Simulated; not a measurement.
# AlP, r2SCAN: a self-consistent calculation at fixed positions

Program: an electronic-structure code (development build), plane waves with its own PAW datasets. The cell is strained, with displaced atoms. It was generated, and needn't be a real material.

## Input

Lengths are in Å, energies in eV and positions fractional. Keys for the starting density, mixing and convergence are left out.

```yaml
crystal:
  lattice:
    - [-0.005984, 2.720022, 2.710103]
    - [2.715831, -0.001036, 2.705155]
    - [2.714721, 2.713963, 7.4e-05]
  atoms:
    - { symbol: Al, position: [0.004025, 0.999388, 0.001981] }
    - { symbol: P, position: [0.288037, 0.221625, 0.238534] }
kpoints:
  mp_grid: { grid: [6, 6, 6], shift: [0.0, 0.0, 0.0] }
magnetization:
  spin_polarized: false
scf:
  occupations: { method: fermi_dirac, width: 0.048 }
  lower_state_search: "off"
hamiltonian:
  pseudopotentials: { kind: paw }
  xc: r2scan
basis:
  ecutwfc: 500
```

## Result

- Free energy: -1300.9632 eV per cell, -650.4816 eV per atom (its zero depends on the PAW datasets)
- Energy extrapolated to zero smearing: -1300.9632 eV per cell
- Valence electrons: 8
- k-points at the start of the run: 112
- Spin: not polarised

Electrons near each atom are the smooth valence density's integral over a sphere (radii in Å: Al 1.40, P 1.39). The spheres may overlap, only waves up to 11 Å⁻¹ are summed, and the values aren't ionic charges.

| Atom | Electrons |
|---|---|
| Al 1 | 2.36 |
| P 2 | 4.84 |

Long-wave Fourier components of the smooth valence density, as the integral over the cell of the density times exp(-iG·r), in electrons:

| h k l | d, Å | Re | Im |
|---|---|---|---|
| 1 0 0 | 3.141 | 0.07 | -2.05 |
| 0 1 0 | 3.133 | 0.94 | -2.03 |
| 1 1 1 | 3.132 | 0.54 | 2.05 |
| 0 0 1 | 3.132 | 0.72 | -2.07 |
| 0 1 1 | 2.718 | -1.10 | -0.37 |
| 1 0 1 | 2.717 | -1.13 | 0.23 |
| 1 1 0 | 2.708 | -1.14 | 0.08 |
| 1 -1 0 | 1.924 | 0.03 | -0.06 |
| 1 0 -1 | 1.920 | 0.02 | -0.04 |
| 2 1 1 | 1.920 | 0.00 | -0.02 |
| 1 1 2 | 1.919 | 0.05 | 0.02 |
| 1 2 1 | 1.917 | 0.06 | 0.03 |
| 0 1 -1 | 1.916 | 0.08 | 0.02 |
| 1 -1 -1 | 1.641 | -0.27 | -0.14 |

This state isn't known to be the ground state.
